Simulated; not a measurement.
# Ce4Se3O4, PBE: a self-consistent calculation at fixed positions

Program: an electronic-structure code (development build), plane waves with its own PAW datasets. The cell is strained, with displaced atoms. It was generated, and needn't be a real material.

## Input

Lengths are in Å, energies in eV and positions fractional. Keys for the starting density, mixing and convergence are left out.

```yaml
crystal:
  lattice:
    - [-9.094003, -0.00416, 0.036344]
    - [-0.001978, -3.947459, -0.016323]
    - [-0.026691, 1.999874, 6.693209]
  atoms:
    - { symbol: Ce, position: [0.98885, 0.03662, 0.035636] }
    - { symbol: Ce, position: [0.493155, 0.015176, 0.057423] }
    - { symbol: Ce, position: [0.767516, 0.662866, 0.362606] }
    - { symbol: Ce, position: [0.226689, 0.699075, 0.361609] }
    - { symbol: Se, position: [0.636915, 0.346016, 0.714469] }
    - { symbol: Se, position: [0.368255, 0.412051, 0.724651] }
    - { symbol: Se, position: [0.025825, 0.294929, 0.593194] }
    - { symbol: O, position: [0.743453, 0.104196, 0.187945] }
    - { symbol: O, position: [0.23786, 0.053096, 0.139252] }
    - { symbol: O, position: [0.990505, 0.616695, 0.189906] }
    - { symbol: O, position: [0.494464, 0.60802, 0.242759] }
kpoints:
  mp_grid: { grid: [2, 5, 3], shift: [0.5, 0.0, 0.0] }
magnetization:
  spin_polarized: false
scf:
  occupations: { method: fermi_dirac }
  lower_state_search: "off"
hamiltonian:
  pseudopotentials: { kind: paw }
  xc: pbe
basis:
  ecutwfc: 420
```

## Result

- Free energy: -44997.9350 eV per cell, -4090.7214 eV per atom (its zero depends on the PAW datasets)
- Energy extrapolated to zero smearing: -44997.3890 eV per cell
- Valence electrons: 120
- k-points at the start of the run: 15
- Spin: not polarised

Electrons near each atom are the smooth valence density's integral over a sphere (radii in Å: Ce 1.40, Se 1.40, O 0.95). The spheres may overlap, only waves up to 11 Å⁻¹ are summed, and the values aren't ionic charges.

| Atom | Electrons |
|---|---|
| Ce 1 | 9.45 |
| Ce 2 | 9.36 |
| Ce 3 | 9.38 |
| Ce 4 | 9.31 |
| Se 5 | 14.98 |
| Se 6 | 14.98 |
| Se 7 | 14.98 |
| O 8 | 5.70 |
| O 9 | 5.65 |
| O 10 | 5.76 |
| O 11 | 5.64 |

Long-wave Fourier components of the smooth valence density, as its integral over the cell times exp(-iG·r), in electrons:

| h k l | d, Å | Re | Im |
|---|---|---|---|
| 1 0 0 | 9.094 | -2.35 | -1.67 |
| 0 0 1 | 6.685 | -3.80 | -3.86 |
| 1 0 1 | 5.407 | -5.15 | -10.9 |
| 1 0 -1 | 5.365 | -9.33 | 10.9 |
| 2 0 0 | 4.547 | 10.0 | -3.28 |
| 0 1 -1 | 3.794 | -8.81 | 21.8 |
| 0 1 0 | 3.777 | -12.7 | -17.5 |
| 2 0 1 | 3.774 | 9.48 | 13.4 |
| 2 0 -1 | 3.745 | 5.47 | -2.73 |
| 1 -1 1 | 3.503 | -0.62 | 2.16 |
| 1 1 -1 | 3.500 | 7.39 | -4.00 |
| 1 1 0 | 3.493 | 10.5 | 0.94 |
| 1 -1 0 | 3.485 | 4.74 | 1.01 |
| 0 0 2 | 3.342 | -22.3 | -26.5 |

This state isn't known to be the ground state.
